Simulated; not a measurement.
# S5W2Na5, PBE with spin-orbit coupling: a self-consistent calculation at fixed positions

Program: an electronic-structure code (development build), plane waves with its own PAW datasets. The cell is a known structure type with other elements put in, at an estimated volume. It was generated, and needn't be a real material.

## Input

Lengths are in Å, energies in eV and positions fractional. Keys for the starting density, mixing and convergence are left out.

```yaml
crystal:
  lattice:
    - [0.0, 0.0, 6.410354]
    - [4.713496, -4.713496, 3.205177]
    - [4.713496, 4.713496, -3.205177]
  atoms:
    - { symbol: S, position: [0.0, 0.3101, 0.3101] }
    - { symbol: S, position: [0.3101, 0.6899, 0.3101] }
    - { symbol: S, position: [0.0, 0.6899, 0.6899] }
    - { symbol: S, position: [0.6899, 0.3101, 0.6899] }
    - { symbol: W, position: [0.733, 0.5, 0.5] }
    - { symbol: W, position: [0.233, 0.5, 0.5] }
    - { symbol: S, position: [0.506, 0.0, 0.0] }
    - { symbol: Na, position: [0.971, 0.0, 0.0] }
    - { symbol: Na, position: [0.5203, 0.0, 0.4166] }
    - { symbol: Na, position: [0.5203, 0.5834, 0.0] }
    - { symbol: Na, position: [0.1037, 0.0, 0.5834] }
    - { symbol: Na, position: [0.1037, 0.4166, 0.0] }
kpoints:
  mp_grid: { grid: [4, 3, 3], shift: [0.5, 0.5, 0.5] }
magnetization:
  noncollinear: true
  spin_orbit: true
scf:
  occupations: { method: gaussian, width: 0.1218 }
hamiltonian:
  pseudopotentials: { kind: paw_fr }
  xc: pbe
basis:
  ecutwfc: 420
```

## Result

- Free energy: -32768.0425 eV per cell, -2730.6702 eV per atom (its zero depends on the PAW datasets)
- Energy extrapolated to zero smearing: -32768.0175 eV per cell
- Valence electrons: 103
- k-points at the start of the run: 12
- Spin: spinor wavefunctions, with every site's spin moment under 0.01 μB

Electrons near each atom are the smooth valence density's integral over a sphere (radii in Å: S 1.32, W 1.40, Na 1.40). The spheres may overlap, only waves up to 11 Å⁻¹ are summed, and the values aren't ionic charges.

| Atom | Electrons |
|---|---|
| S 1 | 5.47 |
| S 2 | 5.47 |
| S 3 | 5.47 |
| S 4 | 5.47 |
| W 5 | 12.47 |
| W 6 | 12.47 |
| S 7 | 5.14 |
| Na 8 | 8.22 |
| Na 9 | 8.23 |
| Na 10 | 8.23 |
| Na 11 | 8.23 |
| Na 12 | 8.23 |

Long-wave Fourier components of the smooth valence density, as its integral over the cell times exp(-iG·r), in electrons:

| h k l | d, Å | Re | Im |
|---|---|---|---|
| 0 0 1 | 6.666 | -15.9 | 0.00 |
| 0 1 0 | 6.666 | -15.9 | 0.00 |
| 1 0 0 | 5.301 | 5.57 | -5.92 |
| 1 0 -1 | 5.301 | 5.57 | -5.92 |
| 1 1 0 | 5.301 | 5.57 | -5.92 |
| 1 1 -1 | 5.301 | 5.57 | -5.92 |
| 0 1 1 | 4.713 | 9.13 | 0.00 |
| 0 1 -1 | 4.713 | 9.13 | 0.00 |
| 1 0 1 | 3.522 | -1.42 | 7.23 |
| 1 0 -2 | 3.522 | -1.42 | 7.23 |
| 1 1 1 | 3.522 | -1.42 | 7.23 |
| 1 1 -2 | 3.522 | -1.42 | 7.23 |
| 1 2 0 | 3.522 | -1.42 | 7.23 |
| 1 2 -1 | 3.522 | -1.42 | 7.23 |

This state isn't known to be the ground state.
